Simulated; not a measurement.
# PtSnHf, r2SCAN: a self-consistent calculation at fixed positions

Program: an electronic-structure code (development build), plane waves with its own PAW datasets. The cell is strained, with displaced atoms. It was generated, and needn't be a real material.

## Input

Lengths are in Å, energies in eV and positions fractional. Keys for the starting density, mixing and convergence are left out.

```yaml
crystal:
  lattice:
    - [0.151974, 3.018211, 3.338741]
    - [3.292489, 0.100692, 3.390023]
    - [3.29318, 3.070184, 0.100001]
  atoms:
    - { symbol: Pt, position: [0.535155, 0.487145, 0.50397] }
    - { symbol: Sn, position: [0.042244, 0.953504, 0.003847] }
    - { symbol: Hf, position: [0.21614, 0.219462, 0.282582] }
kpoints:
  mp_grid: { grid: [5, 5, 5], shift: [0.5, 0.5, 0.0] }
magnetization:
  spin_polarized: false
scf:
  occupations: { method: fermi_dirac, width: 0.0274 }
  lower_state_search: "off"
hamiltonian:
  pseudopotentials: { kind: paw }
  xc: r2scan
basis:
  ecutwfc: 500
```

## Result

- Free energy: -34308.7732 eV per cell, -11436.2577 eV per atom (its zero depends on the PAW datasets)
- Energy extrapolated to zero smearing: -34308.7722 eV per cell
- Valence electrons: 58
- k-points at the start of the run: 63
- Spin: not polarised

Electrons near each atom are the smooth valence density's integral over a sphere (radii in Å: Pt 1.40, Sn 1.40, Hf 1.40). The spheres may overlap, only waves up to 11 Å⁻¹ are summed, and the values aren't ionic charges.

| Atom | Electrons |
|---|---|
| Pt 1 | 17.16 |
| Sn 2 | 12.53 |
| Hf 3 | 24.33 |

Long-wave Fourier components of the smooth valence density, as the integral over the cell of the density times exp(-iG·r), in electrons:

| h k l | d, Å | Re | Im |
|---|---|---|---|
| 1 1 1 | 3.790 | -7.06 | 21.6 |
| 0 0 1 | 3.644 | -7.20 | -18.9 |
| 0 1 0 | 3.626 | 0.13 | -17.3 |
| 1 0 0 | 3.558 | 0.90 | -18.4 |
| 1 1 0 | 3.311 | 3.54 | -8.79 |
| 0 1 1 | 3.211 | 1.72 | 3.20 |
| 1 0 1 | 2.991 | 0.96 | -5.15 |
| 1 2 1 | 2.360 | 27.6 | 6.66 |
| 1 0 -1 | 2.254 | 26.1 | 2.61 |
| 1 1 2 | 2.244 | 27.3 | -1.63 |
| 2 1 1 | 2.235 | 25.5 | 1.03 |
| 0 1 -1 | 2.204 | 25.5 | 7.81 |
| 1 -1 0 | 2.137 | 24.7 | -4.89 |
| 2 2 1 | 2.015 | 6.14 | -7.94 |

This state isn't known to be the ground state.
